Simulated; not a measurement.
# As4Nb5Pd4, r2SCAN: a self-consistent calculation at fixed positions

Program: an electronic-structure code (development build), plane waves with its own PAW datasets. The cell matches entry 1536211 of the Crystallography Open Database, at 1.032 times its volume per atom.

## Input

Lengths are in Å, energies in eV and positions fractional. Keys for the starting density, mixing and convergence are left out.

```yaml
crystal:
  lattice:
    - [0.0, 0.0, 3.826812]
    - [5.278036, -5.278036, 1.913406]
    - [5.278036, 5.278036, -1.913406]
  atoms:
    - { symbol: As, position: [0.24482, 0.82177, 0.31141] }
    - { symbol: As, position: [0.06659, 0.68859, 0.82177] }
    - { symbol: As, position: [0.75518, 0.17823, 0.68859] }
    - { symbol: As, position: [0.93341, 0.31141, 0.17823] }
    - { symbol: Nb, position: [0.38055, 0.92917, 0.69027] }
    - { symbol: Nb, position: [0.30972, 0.30973, 0.92917] }
    - { symbol: Nb, position: [0.61945, 0.07083, 0.30973] }
    - { symbol: Nb, position: [0.69028, 0.69027, 0.07083] }
    - { symbol: Pd, position: [0.11028, 0.29519, 0.51575] }
    - { symbol: Pd, position: [0.40547, 0.48425, 0.29519] }
    - { symbol: Pd, position: [0.88972, 0.70481, 0.48425] }
    - { symbol: Pd, position: [0.59453, 0.51575, 0.70481] }
    - { symbol: Nb, position: [0.0, 0.0, 0.0] }
kpoints:
  mp_grid: { grid: [5, 3, 3], shift: [0.0, 0.0, 0.0] }
magnetization:
  spin_polarized: false
scf:
  occupations: { method: fermi_dirac }
  lower_state_search: "off"
hamiltonian:
  pseudopotentials: { kind: paw }
  xc: r2scan
basis:
  ecutwfc: 500
```

## Result

- Free energy: -70226.9073 eV per cell, -5402.0698 eV per atom (its zero depends on the PAW datasets)
- Energy extrapolated to zero smearing: -70226.8085 eV per cell
- Valence electrons: 197
- k-points at the start of the run: 23
- Spin: not polarised

Electrons near each atom are the smooth valence density's integral over a sphere (radii in Å: As 1.40, Nb 1.40, Pd 1.40). The spheres may overlap, only waves up to 11 Å⁻¹ are summed, and the values aren't ionic charges.

| Atom | Electrons |
|---|---|
| As 1 | 14.60 |
| As 2 | 14.60 |
| As 3 | 14.60 |
| As 4 | 14.60 |
| Nb 5 | 11.23 |
| Nb 6 | 11.23 |
| Nb 7 | 11.23 |
| Nb 8 | 11.23 |
| Pd 9 | 17.56 |
| Pd 10 | 17.56 |
| Pd 11 | 17.56 |
| Pd 12 | 17.56 |
| Nb 13 | 11.40 |

Long-wave Fourier components of the smooth valence density, as its integral over the cell times exp(-iG·r), in electrons:

| h k l | d, Å | Re | Im |
|---|---|---|---|
| 0 0 1 | 7.464 | -17.0 | 0.00 |
| 0 1 0 | 7.464 | -17.0 | 0.00 |
| 0 1 1 | 5.278 | 5.61 | 0.00 |
| 0 1 -1 | 5.278 | 5.61 | 0.00 |
| 0 0 2 | 3.732 | -19.9 | 0.00 |
| 0 2 0 | 3.732 | -19.9 | 0.00 |
| 1 0 0 | 3.598 | 9.91 | 0.00 |
| 1 0 -1 | 3.598 | 9.91 | 0.00 |
| 1 1 0 | 3.598 | 9.91 | 0.00 |
| 1 1 -1 | 3.598 | 9.91 | 0.00 |
| 0 1 2 | 3.338 | -10.5 | 0.00 |
| 0 1 -2 | 3.338 | 23.9 | 0.00 |
| 0 2 1 | 3.338 | 23.9 | 0.00 |
| 0 2 -1 | 3.338 | -10.5 | 0.00 |

This state isn't known to be the ground state.
